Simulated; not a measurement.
# Eu4Yb4Ir4, PBE: a self-consistent calculation at fixed positions

Program: an electronic-structure code (development build), plane waves with its own PAW datasets. The cell is a known structure type with other elements put in, at an estimated volume. It was generated, and needn't be a real material.

## Input

Lengths are in Å, energies in eV and positions fractional. Keys for the starting density, mixing and convergence are left out.

```yaml
crystal:
  lattice:
    - [7.378738, 0.0, 0.0]
    - [0.0, 4.580303, 0.0]
    - [0.0, 0.0, 8.214818]
  atoms:
    - { symbol: Eu, position: [0.2055, 0.25, 0.1152] }
    - { symbol: Eu, position: [0.2945, 0.75, 0.6152] }
    - { symbol: Eu, position: [0.7055, 0.25, 0.3848] }
    - { symbol: Eu, position: [0.7945, 0.75, 0.8848] }
    - { symbol: Yb, position: [0.99205, 0.25, 0.68639] }
    - { symbol: Yb, position: [0.50795, 0.75, 0.18639] }
    - { symbol: Yb, position: [0.49205, 0.25, 0.81361] }
    - { symbol: Yb, position: [0.00795, 0.75, 0.31361] }
    - { symbol: Ir, position: [0.34184, 0.25, 0.43741] }
    - { symbol: Ir, position: [0.15816, 0.75, 0.93741] }
    - { symbol: Ir, position: [0.84184, 0.25, 0.06259] }
    - { symbol: Ir, position: [0.65816, 0.75, 0.56259] }
kpoints:
  mp_grid: { grid: [3, 4, 3], shift: [0.0, 0.0, 0.5] }
magnetization:
  spin_polarized: false
scf:
  occupations: { method: gaussian, width: 0.097 }
  lower_state_search: "off"
hamiltonian:
  pseudopotentials: { kind: paw }
  xc: pbe
basis:
  ecutwfc: 420
```

## Result

- Free energy: -137963.2016 eV per cell, -11496.9335 eV per atom (its zero depends on the PAW datasets)
- Energy extrapolated to zero smearing: -137962.8825 eV per cell
- Valence electrons: 232
- k-points at the start of the run: 12
- Spin: not polarised

Electrons near each atom are the smooth valence density's integral over a sphere (radii in Å: Eu 1.40, Yb 1.40, Ir 1.40). The spheres may overlap, only waves up to 11 Å⁻¹ are summed, and the values aren't ionic charges.

| Atom | Electrons |
|---|---|
| Eu 1 | 15.12 |
| Eu 2 | 15.12 |
| Eu 3 | 15.12 |
| Eu 4 | 15.12 |
| Yb 5 | 22.08 |
| Yb 6 | 22.08 |
| Yb 7 | 22.08 |
| Yb 8 | 22.08 |
| Ir 9 | 15.98 |
| Ir 10 | 15.98 |
| Ir 11 | 15.98 |
| Ir 12 | 15.98 |

Long-wave Fourier components of the smooth valence density, as its integral over the cell times exp(-iG·r), in electrons:

| h k l | d, Å | Re | Im |
|---|---|---|---|
| 1 0 1 | 5.489 | 8.12 | 0.00 |
| 1 0 -1 | 5.489 | 8.12 | 0.00 |
| 0 0 2 | 4.107 | -11.4 | 0.00 |
| 0 1 1 | 4.000 | 18.8 | 0.00 |
| 0 1 -1 | 4.000 | -18.8 | 0.00 |
| 2 0 0 | 3.689 | 15.0 | 0.00 |
| 1 0 2 | 3.589 | -12.1 | 0.00 |
| 1 0 -2 | 3.589 | 12.1 | 0.00 |
| 1 1 1 | 3.517 | 2.64 | 0.00 |
| 1 1 -1 | 3.517 | 2.64 | 0.00 |
| 1 -1 1 | 3.517 | -2.64 | 0.00 |
| 1 -1 -1 | 3.517 | -2.64 | 0.00 |
| 2 0 1 | 3.365 | -5.86 | 0.00 |
| 2 0 -1 | 3.365 | 5.86 | 0.00 |

This state isn't known to be the ground state.
